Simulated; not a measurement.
# H6Rb3Y, r2SCAN: a self-consistent calculation at fixed positions

Program: an electronic-structure code (development build), plane waves with its own PAW datasets. The cell is a known structure type with other elements put in, then strained and with its atoms displaced. It was generated, and needn't be a real material.

## Input

Lengths are in Å, energies in eV and positions fractional. Keys for the starting density, mixing and convergence are left out.

```yaml
crystal:
  lattice:
    - [0.000729, 6.416498, 0.10221]
    - [6.272663, 0.000729, -0.043909]
    - [3.168203, 3.135272, -4.595645]
  atoms:
    - { symbol: H, position: [0.223581, 0.199096, 0.588836] }
    - { symbol: H, position: [0.761956, 0.7729, 0.467369] }
    - { symbol: Rb, position: [0.737644, 0.254808, 0.505786] }
    - { symbol: Rb, position: [0.247998, 0.758764, 0.502863] }
    - { symbol: Rb, position: [0.48023, 0.519399, 0.997192] }
    - { symbol: H, position: [0.987494, 0.276793, 0.020086] }
    - { symbol: H, position: [0.300077, 0.013949, 0.994887] }
    - { symbol: H, position: [0.991922, 0.700975, 0.017457] }
    - { symbol: H, position: [0.708515, 0.990972, 0.00201] }
    - { symbol: "Y", position: [0.99872, 0.026555, 0.972134] }
kpoints:
  mp_grid: { grid: [4, 4, 4], shift: [0.5, 0.5, 0.0] }
magnetization:
  spin_polarized: false
scf:
  occupations: { method: methfessel_paxton, width: 0.0417 }
  lower_state_search: "off"
hamiltonian:
  pseudopotentials: { kind: paw }
  xc: r2scan
basis:
  ecutwfc: 500
```

## Result

- Free energy: -13789.9042 eV per cell, -1378.9904 eV per atom (its zero depends on the PAW datasets)
- Energy extrapolated to zero smearing: -13789.9042 eV per cell
- Valence electrons: 44
- k-points at the start of the run: 32
- Spin: not polarised

Electrons near each atom are the smooth valence density's integral over a sphere (radii in Å: H 0.66, Rb 1.40, Y 1.40). The spheres may overlap, only waves up to 11 Å⁻¹ are summed, and the values aren't ionic charges.

| Atom | Electrons |
|---|---|
| H 1 | 0.74 |
| H 2 | 0.65 |
| Rb 3 | 7.50 |
| Rb 4 | 7.49 |
| Rb 5 | 7.47 |
| H 6 | 0.76 |
| H 7 | 0.69 |
| H 8 | 0.71 |
| H 9 | 0.75 |
| Y 10 | 9.27 |

Long-wave Fourier components of the smooth valence density, as its integral over the cell times exp(-iG·r), in electrons:

| h k l | d, Å | Re | Im |
|---|---|---|---|
| 1 0 0 | 5.350 | 2.90 | -0.60 |
| 0 1 1 | 5.224 | 3.40 | 0.75 |
| 1 0 1 | 5.193 | 3.88 | 0.25 |
| 0 1 0 | 5.157 | 3.72 | -0.50 |
| 0 0 1 | 4.623 | 3.63 | 1.78 |
| 1 1 1 | 4.486 | 2.11 | 0.46 |
| 1 -1 0 | 4.483 | 2.09 | 1.57 |
| 1 -1 -1 | 3.271 | 16.7 | 1.88 |
| 1 1 0 | 3.239 | 16.6 | -1.08 |
| 2 0 1 | 3.207 | 21.2 | 2.73 |
| 1 1 2 | 3.200 | 16.4 | 1.16 |
| 1 -1 1 | 3.168 | 16.1 | 4.02 |
| 0 2 1 | 3.136 | 20.6 | -2.89 |
| 1 0 -1 | 2.813 | 1.77 | -1.02 |

This state isn't known to be the ground state.
